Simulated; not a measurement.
# EuKS2, PBE: a self-consistent calculation at fixed positions

Program: an electronic-structure code (development build), plane waves with its own PAW datasets. The cell is strained, with displaced atoms. It was generated, and needn't be a real material.

## Input

Lengths are in Å, energies in eV and positions fractional. Keys for the starting density, mixing and convergence are left out.

```yaml
crystal:
  lattice:
    - [4.151714, -0.053412, 0.042509]
    - [-2.122113, 3.678595, -0.057778]
    - [-2.015827, 1.169149, 7.12623]
  atoms:
    - { symbol: Eu, position: [0.506391, 0.459099, 0.538357] }
    - { symbol: K, position: [0.97565, 0.094884, 0.983519] }
    - { symbol: S, position: [0.166985, 0.798356, 0.740953] }
    - { symbol: S, position: [0.739414, 0.258247, 0.319275] }
kpoints:
  mp_grid: { grid: [5, 5, 3], shift: [0.5, 0.5, 0.0] }
magnetization:
  spin_polarized: false
scf:
  occupations: { method: fermi_dirac }
  lower_state_search: "off"
hamiltonian:
  pseudopotentials: { kind: paw }
  xc: pbe
basis:
  ecutwfc: 420
```

## Result

- Free energy: -12108.2657 eV per cell, -3027.0664 eV per atom (its zero depends on the PAW datasets)
- Energy extrapolated to zero smearing: -12107.8445 eV per cell
- Valence electrons: 38
- k-points at the start of the run: 38
- Spin: not polarised

Electrons near each atom are the smooth valence density's integral over a sphere (radii in Å: Eu 1.40, K 1.40, S 1.32). The spheres may overlap, only waves up to 11 Å⁻¹ are summed, and the values aren't ionic charges.

| Atom | Electrons |
|---|---|
| Eu 1 | 14.76 |
| K 2 | 7.89 |
| S 3 | 5.43 |
| S 4 | 5.30 |

Long-wave Fourier components of the smooth valence density, as its integral over the cell times exp(-iG·r), in electrons:

| h k l | d, Å | Re | Im |
|---|---|---|---|
| 0 0 1 | 7.157 | -9.26 | 4.83 |
| 0 1 0 | 3.611 | -4.96 | -6.25 |
| 1 -1 -1 | 3.580 | -6.94 | 3.72 |
| 0 0 2 | 3.579 | 9.75 | -1.66 |
| 1 0 0 | 3.526 | -3.65 | 1.75 |
| 1 -1 0 | 3.483 | 8.88 | -2.21 |
| 0 1 1 | 3.435 | 9.54 | -0.11 |
| 1 0 -1 | 3.379 | 10.2 | -0.66 |
| 0 1 -1 | 3.047 | 17.7 | 1.41 |
| 1 0 1 | 2.983 | 18.7 | -0.87 |
| 1 -1 -2 | 2.979 | 17.1 | 8.35 |
| 1 -1 1 | 2.819 | -2.05 | 9.05 |
| 0 1 2 | 2.754 | -2.95 | -0.73 |
| 1 0 -2 | 2.735 | -2.42 | -3.22 |

This state isn't known to be the ground state.
